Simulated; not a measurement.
# GdGa5ORh2, PBE: a self-consistent calculation at fixed positions

Program: an electronic-structure code (development build), plane waves with its own PAW datasets. The cell is a stack of two films. It was generated, and needn't be a real material.

## Input

Lengths are in Å, energies in eV and positions fractional. Keys for the starting density, mixing and convergence are left out.

```yaml
crystal:
  lattice:
    - [4.055021, 0.032958, 0.141526]
    - [0.036939, 4.516427, 0.079904]
    - [0.298833, 0.150534, 8.7025]
  atoms:
    - { symbol: Gd, position: [0.666433, 0.331898, 0.197329] }
    - { symbol: Ga, position: [0.108036, 0.802025, 0.336426] }
    - { symbol: Ga, position: [0.10923, 0.776589, 0.074543] }
    - { symbol: Ga, position: [0.995106, 0.611776, 0.895378] }
    - { symbol: Ga, position: [0.996545, 0.861549, 0.621676] }
    - { symbol: Ga, position: [0.069792, 0.404186, 0.598734] }
    - { symbol: O, position: [0.559481, 0.118394, 0.863244] }
    - { symbol: Rh, position: [0.600436, 0.67107, 0.742579] }
    - { symbol: Rh, position: [0.571324, 0.079012, 0.512762] }
kpoints:
  mp_grid: { grid: [5, 4, 2], shift: [0.0, 0.5, 0.5] }
magnetization:
  spin_polarized: false
scf:
  occupations: { method: fermi_dirac }
  lower_state_search: "off"
hamiltonian:
  pseudopotentials: { kind: paw }
  xc: pbe
basis:
  ecutwfc: 420
```

## Result

- Free energy: -41605.9708 eV per cell, -4622.8856 eV per atom (its zero depends on the PAW datasets)
- Energy extrapolated to zero smearing: -41605.4895 eV per cell
- Valence electrons: 123
- k-points at the start of the run: 20
- Spin: not polarised

Electrons near each atom are the smooth valence density's integral over a sphere (radii in Å: Gd 1.40, Ga 1.40, O 0.95, Rh 1.40). The spheres may overlap, only waves up to 11 Å⁻¹ are summed, and the values aren't ionic charges.

| Atom | Electrons |
|---|---|
| Gd 1 | 15.83 |
| Ga 2 | 12.14 |
| Ga 3 | 12.80 |
| Ga 4 | 13.06 |
| Ga 5 | 13.51 |
| Ga 6 | 12.46 |
| O 7 | 5.34 |
| Rh 8 | 16.75 |
| Rh 9 | 16.40 |

Long-wave Fourier components of the smooth valence density, as its integral over the cell times exp(-iG·r), in electrons:

| h k l | d, Å | Re | Im |
|---|---|---|---|
| 0 0 1 | 8.683 | -12.1 | 13.1 |
| 0 1 0 | 4.514 | -2.15 | 20.1 |
| 0 0 2 | 4.341 | -3.43 | -16.0 |
| 0 1 1 | 4.062 | -27.2 | 2.96 |
| 1 0 0 | 4.047 | 12.8 | 9.53 |
| 0 1 -1 | 3.950 | -3.04 | 13.3 |
| 1 0 1 | 3.769 | -2.39 | -0.51 |
| 1 0 -1 | 3.576 | 8.06 | 0.48 |
| 0 1 2 | 3.184 | 7.63 | -4.15 |
| 0 1 -2 | 3.077 | 20.5 | -6.88 |
| 1 0 2 | 3.067 | 12.2 | -17.4 |
| 1 1 0 | 3.035 | 4.85 | 24.5 |
| 1 -1 0 | 2.992 | -23.3 | -28.1 |
| 1 1 1 | 2.934 | 14.2 | -30.3 |

This state isn't known to be the ground state.
